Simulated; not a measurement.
# V4Zr2, r2SCAN: a self-consistent calculation at fixed positions

Program: an electronic-structure code (development build), plane waves with its own PAW datasets. The cell is a known structure type with other elements put in, at an estimated volume. It was generated, and needn't be a real material.

## Input

Lengths are in Å, energies in eV and positions fractional. Keys for the starting density, mixing and convergence are left out.

```yaml
crystal:
  lattice:
    - [0.0, 3.502399, 3.502399]
    - [3.502399, 0.0, 3.502399]
    - [3.502399, 3.502399, 0.0]
  atoms:
    - { symbol: V, position: [0.625, 0.625, 0.625] }
    - { symbol: V, position: [0.125, 0.625, 0.625] }
    - { symbol: V, position: [0.625, 0.625, 0.125] }
    - { symbol: V, position: [0.625, 0.125, 0.625] }
    - { symbol: Zr, position: [0.0, 0.0, 0.0] }
    - { symbol: Zr, position: [0.25, 0.25, 0.25] }
kpoints:
  mp_grid: { grid: [5, 5, 5], shift: [0.0, 0.0, 0.0] }
magnetization:
  spin_polarized: false
scf:
  occupations: { method: fermi_dirac }
  lower_state_search: "off"
hamiltonian:
  pseudopotentials: { kind: paw }
  xc: r2scan
basis:
  ecutwfc: 500
```

## Result

- Free energy: -20057.0928 eV per cell, -3342.8488 eV per atom (its zero depends on the PAW datasets)
- Energy extrapolated to zero smearing: -20056.9729 eV per cell
- Valence electrons: 76
- k-points at the start of the run: 10
- Spin: not polarised

Electrons near each atom are the smooth valence density's integral over a sphere (radii in Å: V 1.40, Zr 1.40). The spheres may overlap, only waves up to 11 Å⁻¹ are summed, and the values aren't ionic charges.

| Atom | Electrons |
|---|---|
| V 1 | 12.84 |
| V 2 | 12.84 |
| V 3 | 12.84 |
| V 4 | 12.84 |
| Zr 5 | 10.41 |
| Zr 6 | 10.41 |

Long-wave Fourier components of the smooth valence density, as its integral over the cell times exp(-iG·r), in electrons:

| h k l | d, Å | Re | Im |
|---|---|---|---|
| 0 0 1 | 4.044 | -6.24 | 6.24 |
| 0 1 0 | 4.044 | -6.24 | 6.24 |
| 1 0 0 | 4.044 | -6.24 | 6.24 |
| 1 1 1 | 4.044 | -6.24 | -6.24 |
| 0 1 -1 | 2.477 | 9.22 | 0.00 |
| 1 0 -1 | 2.477 | 9.22 | 0.00 |
| 1 1 2 | 2.477 | 9.22 | 0.00 |
| 1 -1 0 | 2.477 | 9.22 | 0.00 |
| 1 2 1 | 2.477 | 9.22 | 0.00 |
| 2 1 1 | 2.477 | 9.22 | 0.00 |
| 1 1 -1 | 2.112 | 12.0 | -12.0 |
| 1 2 0 | 2.112 | 12.0 | 12.0 |
| 2 1 0 | 2.112 | 12.0 | 12.0 |
| 2 2 1 | 2.112 | 12.0 | -12.0 |

This state isn't known to be the ground state.
